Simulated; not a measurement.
# Zn4Y2, a composed functional: a self-consistent calculation at fixed positions

Program: an electronic-structure code (development build), plane waves with its own PAW datasets. The cell is a known structure type with other elements put in, then strained and with its atoms displaced. It was generated, and needn't be a real material.

## Input

Lengths are in Å, energies in eV and positions fractional. Keys for the starting density, mixing and convergence are left out.

```yaml
crystal:
  lattice:
    - [-2.137695, 3.654353, 3.838593]
    - [4.50746, 0.130939, 0.01417]
    - [2.345807, 3.57255, -3.638601]
  atoms:
    - { symbol: Zn, position: [0.1937, 0.174764, 0.842953] }
    - { symbol: Zn, position: [0.621052, 0.194416, 0.26894] }
    - { symbol: Zn, position: [0.814112, 0.852633, 0.115667] }
    - { symbol: Zn, position: [0.416142, 0.877604, 0.727433] }
    - { symbol: "Y", position: [0.772586, 0.526559, 0.711607] }
    - { symbol: "Y", position: [0.266507, 0.486809, 0.278176] }
kpoints:
  mp_grid: { grid: [4, 5, 4], shift: [0.5, 0.5, 0.0] }
magnetization:
  spin_polarized: false
scf:
  occupations: { method: methfessel_paxton, width: 0.0784 }
  lower_state_search: "off"
hamiltonian:
  pseudopotentials: { kind: paw }
  xc: { exchange: { slater: 0.11, rpbe: 0.89 }, correlation: pbe }
basis:
  ecutwfc: 420
```

## Result

- Free energy: -20927.7982 eV per cell, -3487.9664 eV per atom (its zero depends on the PAW datasets)
- Energy extrapolated to zero smearing: -20927.7983 eV per cell
- Valence electrons: 70
- k-points at the start of the run: 40
- Spin: not polarised

Electrons near each atom are the smooth valence density's integral over a sphere (radii in Å: Zn 1.40, Y 1.40). The spheres may overlap, only waves up to 11 Å⁻¹ are summed, and the values aren't ionic charges.

| Atom | Electrons |
|---|---|
| Zn 1 | 11.37 |
| Zn 2 | 11.37 |
| Zn 3 | 11.40 |
| Zn 4 | 11.39 |
| Y 5 | 8.85 |
| Y 6 | 8.85 |

Long-wave Fourier components of the smooth valence density, as its integral over the cell times exp(-iG·r), in electrons:

| h k l | d, Å | Re | Im |
|---|---|---|---|
| 1 0 0 | 5.343 | -8.73 | 1.76 |
| 0 0 1 | 5.053 | 7.51 | 1.65 |
| 0 1 1 | 3.921 | 3.20 | 4.54 |
| 0 1 0 | 3.864 | 6.90 | -2.66 |
| 1 -1 -1 | 3.851 | 5.26 | 1.74 |
| 1 0 -1 | 3.741 | -5.12 | 0.56 |
| 1 -1 0 | 3.723 | 2.30 | -0.90 |
| 1 0 1 | 3.605 | 18.1 | 1.61 |
| 1 1 0 | 2.754 | -9.68 | 0.92 |
| 1 1 1 | 2.745 | 27.6 | -6.30 |
| 2 -1 -1 | 2.674 | -8.10 | 1.09 |
| 2 0 0 | 2.671 | -15.9 | 1.74 |
| 1 -1 -2 | 2.662 | 10.6 | 1.70 |
| 0 1 2 | 2.659 | 15.5 | 3.24 |

This state isn't known to be the ground state.
